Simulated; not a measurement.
# Ag2Cl2N2H6, r2SCAN: a self-consistent calculation at fixed positions

Program: an electronic-structure code (development build), plane waves with its own PAW datasets. The cell is a known structure type with other elements put in, at an estimated volume. It was generated, and needn't be a real material.

## Input

Lengths are in Å, energies in eV and positions fractional. Keys for the starting density, mixing and convergence are left out.

```yaml
crystal:
  lattice:
    - [4.05967, 0.0, 0.0]
    - [0.0, 5.686113, 0.0]
    - [-0.859898, 0.0, 6.485219]
  atoms:
    - { symbol: Ag, position: [0.66743, 0.25, 0.03322] }
    - { symbol: Ag, position: [0.33257, 0.75, 0.96678] }
    - { symbol: Cl, position: [0.0431, 0.25, 0.76817] }
    - { symbol: Cl, position: [0.9569, 0.75, 0.23183] }
    - { symbol: "N", position: [0.4612, 0.25, 0.315] }
    - { symbol: "N", position: [0.5388, 0.75, 0.685] }
    - { symbol: H, position: [0.633923, 0.25, 0.436314] }
    - { symbol: H, position: [0.366077, 0.75, 0.563686] }
    - { symbol: H, position: [0.335108, 0.398626, 0.313801] }
    - { symbol: H, position: [0.664892, 0.898626, 0.686199] }
    - { symbol: H, position: [0.664892, 0.601374, 0.686199] }
    - { symbol: H, position: [0.335108, 0.101374, 0.313801] }
kpoints:
  mp_grid: { grid: [5, 3, 3], shift: [0.0, 0.0, 0.0] }
magnetization:
  spin_polarized: false
scf:
  occupations: { method: fermi_dirac, width: 0.0243 }
  lower_state_search: "off"
hamiltonian:
  pseudopotentials: { kind: paw }
  xc: r2scan
basis:
  ecutwfc: 500
```

## Result

- Free energy: -18245.7455 eV per cell, -1520.4788 eV per atom (its zero depends on the PAW datasets)
- Energy extrapolated to zero smearing: -18245.7455 eV per cell
- Valence electrons: 68
- k-points at the start of the run: 16
- Spin: not polarised

Electrons near each atom are the smooth valence density's integral over a sphere (radii in Å: Ag 1.40, Cl 1.28, N 1.02, H 0.66). The spheres may overlap, only waves up to 11 Å⁻¹ are summed, and the values aren't ionic charges.

| Atom | Electrons |
|---|---|
| Ag 1 | 18.06 |
| Ag 2 | 18.06 |
| Cl 3 | 6.23 |
| Cl 4 | 6.23 |
| N 5 | 5.61 |
| N 6 | 5.61 |
| H 7 | 1.01 |
| H 8 | 1.01 |
| H 9 | 1.01 |
| H 10 | 1.01 |
| H 11 | 1.01 |
| H 12 | 1.01 |

Long-wave Fourier components of the smooth valence density, as its integral over the cell times exp(-iG·r), in electrons:

| h k l | d, Å | Re | Im |
|---|---|---|---|
| 0 0 1 | 6.485 | 28.5 | 0.00 |
| 0 1 1 | 4.276 | -6.19 | 0.00 |
| 0 1 -1 | 4.276 | 6.19 | 0.00 |
| 1 0 0 | 4.024 | -15.8 | 0.00 |
| 1 0 -1 | 3.641 | -12.8 | 0.00 |
| 1 1 0 | 3.285 | 19.1 | 0.00 |
| 1 -1 0 | 3.285 | -19.1 | 0.00 |
| 0 0 2 | 3.243 | 10.9 | 0.00 |
| 1 0 1 | 3.234 | -4.27 | 0.00 |
| 1 1 -1 | 3.066 | 5.15 | 0.00 |
| 1 -1 -1 | 3.066 | -5.15 | 0.00 |
| 0 2 0 | 2.843 | -38.1 | 0.00 |
| 0 1 2 | 2.817 | -1.88 | 0.00 |
| 0 1 -2 | 2.817 | 1.88 | 0.00 |

This state isn't known to be the ground state.
